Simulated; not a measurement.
# Cm2As2, a composed functional: a self-consistent calculation at fixed positions

Program: an electronic-structure code (development build), plane waves with its own PAW datasets. The cell is disordered. It was generated, and needn't be a real material.

## Input

Lengths are in Å, energies in eV and positions fractional. Keys for the starting density, mixing and convergence are left out.

```yaml
crystal:
  lattice:
    - [4.620374, 0.250574, 1.087894]
    - [0.791564, 4.658803, 0.182806]
    - [0.04192, 1.063812, 5.037313]
  atoms:
    - { symbol: Cm, position: [0.868743, 0.362335, 0.944897] }
    - { symbol: Cm, position: [0.295347, 0.140562, 0.368668] }
    - { symbol: As, position: [0.419922, 0.544404, 0.640751] }
    - { symbol: As, position: [0.918366, 0.743342, 0.311815] }
kpoints:
  mp_grid: { grid: [4, 4, 4], shift: [0.0, 0.0, 0.0] }
magnetization:
  spin_polarized: false
scf:
  occupations: { method: gaussian, width: 0.0452 }
  lower_state_search: "off"
hamiltonian:
  pseudopotentials: { kind: paw }
  xc: { exchange: { b88: 0.19, rpbe: 0.81 }, correlation: pbesol }
basis:
  ecutwfc: 420
```

## Result

- Free energy: -42214.4106 eV per cell, -10553.6026 eV per atom (its zero depends on the PAW datasets)
- Energy extrapolated to zero smearing: -42214.3911 eV per cell
- Valence electrons: 66
- k-points at the start of the run: 36
- Spin: not polarised

Electrons near each atom are the smooth valence density's integral over a sphere (radii in Å: Cm 1.40, As 1.40). The spheres may overlap, only waves up to 11 Å⁻¹ are summed, and the values aren't ionic charges.

| Atom | Electrons |
|---|---|
| Cm 1 | 15.59 |
| Cm 2 | 15.60 |
| As 3 | 14.15 |
| As 4 | 14.06 |

Long-wave Fourier components of the smooth valence density, as its integral over the cell times exp(-iG·r), in electrons:

| h k l | d, Å | Re | Im |
|---|---|---|---|
| 0 0 1 | 4.894 | -9.27 | -7.41 |
| 1 0 0 | 4.540 | 5.21 | -2.93 |
| 0 1 0 | 4.517 | -12.6 | -4.53 |
| 1 0 1 | 3.719 | 10.6 | 5.06 |
| 0 1 1 | 3.708 | -0.51 | -24.6 |
| 1 1 0 | 3.525 | -3.96 | -3.50 |
| 1 1 1 | 3.405 | 10.7 | 8.99 |
| 1 0 -1 | 3.040 | 11.3 | 25.3 |
| 0 1 -1 | 3.032 | -7.98 | 6.45 |
| 1 -1 0 | 2.954 | 7.39 | -9.22 |
| 1 -1 -1 | 2.530 | 0.99 | 8.62 |
| 1 -1 1 | 2.529 | -33.0 | -1.07 |
| 1 1 -1 | 2.514 | -3.69 | -26.0 |
| 0 0 2 | 2.447 | -2.68 | 9.98 |

This state isn't known to be the ground state.
